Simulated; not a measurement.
# HfSi, r2SCAN: a self-consistent calculation at fixed positions

Program: an electronic-structure code (development build), plane waves with its own PAW datasets. The cell is a known structure type with other elements put in, at an estimated volume, with no exact symmetry. It was generated, and needn't be a real material.

## Input

Lengths are in Å, energies in eV and positions fractional. Keys for the starting density, mixing and convergence are left out.

```yaml
crystal:
  lattice:
    - [-0.00204751, 2.59730211, 2.59891942]
    - [2.59746445, -0.00123074, 2.59810265]
    - [2.59793016, 2.59695105, -0.00169645]
  atoms:
    - { symbol: Hf, position: [0.994499, 0.991578, 0.970203] }
    - { symbol: Si, position: [0.518023, 0.502456, 0.546761] }
kpoints:
  mp_grid: { grid: [6, 6, 6], shift: [0.0, 0.0, 0.0] }
magnetization:
  spin_polarized: false
scf:
  occupations: { method: fermi_dirac }
  lower_state_search: "off"
hamiltonian:
  pseudopotentials: { kind: paw }
  xc: r2scan
basis:
  ecutwfc: 500
```

## Result

- Free energy: -16372.3961 eV per cell, -8186.1980 eV per atom (its zero depends on the PAW datasets)
- Energy extrapolated to zero smearing: -16372.3889 eV per cell
- Valence electrons: 30
- k-points at the start of the run: 112
- Spin: not polarised

Electrons near each atom are the smooth valence density's integral over a sphere (radii in Å: Hf 1.40, Si 1.40). The spheres may overlap, only waves up to 11 Å⁻¹ are summed, and the values aren't ionic charges.

| Atom | Electrons |
|---|---|
| Hf 1 | 24.28 |
| Si 2 | 3.98 |

Long-wave Fourier components of the smooth valence density, as its integral over the cell times exp(-iG·r), in electrons:

| h k l | d, Å | Re | Im |
|---|---|---|---|
| 1 0 0 | 3.002 | 16.3 | 0.74 |
| 0 0 1 | 3.001 | 16.0 | 3.62 |
| 0 1 0 | 3.001 | 16.2 | 0.94 |
| 1 1 1 | 2.999 | 15.7 | 5.26 |
| 1 1 0 | 2.599 | 16.3 | 1.27 |
| 0 1 1 | 2.599 | 15.8 | 3.48 |
| 1 0 1 | 2.598 | 15.8 | 3.13 |
| 1 0 -1 | 1.839 | 10.7 | -1.67 |
| 1 -1 0 | 1.838 | 10.7 | -0.19 |
| 0 1 -1 | 1.838 | 10.7 | -1.47 |
| 2 1 1 | 1.837 | 10.3 | 3.34 |
| 1 2 1 | 1.837 | 10.2 | 3.53 |
| 1 1 2 | 1.837 | 9.68 | 4.88 |
| 1 1 -1 | 1.568 | 8.74 | -0.86 |

This state isn't known to be the ground state.
